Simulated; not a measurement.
# RuTb, a composed functional: a self-consistent calculation at fixed positions

Program: an electronic-structure code (development build), plane waves with its own PAW datasets. The cell is a known structure type with other elements put in, then strained and with its atoms displaced. It was generated, and needn't be a real material.

## Input

Lengths are in Å, energies in eV and positions fractional. Keys for the starting density, mixing and convergence are left out.

```yaml
crystal:
  lattice:
    - [3.454381, -0.002432, -0.013802]
    - [-0.002432, 3.439042, 0.003121]
    - [-0.013802, 0.003121, 3.352294]
  atoms:
    - { symbol: Ru, position: [0.493392, 0.495268, 0.482798] }
    - { symbol: Tb, position: [0.015358, 0.991088, 0.006856] }
kpoints:
  mp_grid: { grid: [5, 5, 5], shift: [0.5, 0.0, 0.5] }
magnetization:
  spin_polarized: false
scf:
  occupations: { method: gaussian, width: 0.0149 }
  lower_state_search: standard
hamiltonian:
  pseudopotentials: { kind: paw }
  xc: { exchange: r2scan, correlation: pbesol }
basis:
  ecutwfc: 500
```

## Result

- Free energy: -15861.5374 eV per cell, -7930.7687 eV per atom (its zero depends on the PAW datasets)
- Energy extrapolated to zero smearing: -15861.5373 eV per cell
- Valence electrons: 35
- k-points at the start of the run: 63
- Spin: not polarised

Electrons near each atom are the smooth valence density's integral over a sphere (radii in Å: Ru 1.40, Tb 1.40). The spheres may overlap, only waves up to 11 Å⁻¹ are summed, and the values aren't ionic charges.

| Atom | Electrons |
|---|---|
| Ru 1 | 15.13 |
| Tb 2 | 16.97 |

Long-wave Fourier components of the smooth valence density, as its integral over the cell times exp(-iG·r), in electrons:

| h k l | d, Å | Re | Im |
|---|---|---|---|
| 1 0 0 | 3.454 | 1.80 | -1.70 |
| 0 1 0 | 3.439 | 1.86 | 0.39 |
| 0 0 1 | 3.352 | 1.89 | -1.70 |
| 1 -1 0 | 2.439 | 17.2 | -1.36 |
| 1 1 0 | 2.435 | 17.3 | 0.17 |
| 1 0 -1 | 2.416 | 17.1 | -1.01 |
| 0 1 1 | 2.403 | 17.0 | 1.17 |
| 0 1 -1 | 2.398 | 16.9 | 0.33 |
| 1 0 1 | 2.396 | 16.8 | -0.17 |
| 1 -1 -1 | 1.979 | 1.86 | -0.28 |
| 1 1 -1 | 1.974 | 1.88 | 0.23 |
| 1 1 1 | 1.966 | 1.94 | -1.62 |
| 1 -1 1 | 1.966 | 1.78 | -2.11 |
| 2 0 0 | 1.727 | 10.2 | -0.80 |

This state isn't known to be the ground state.
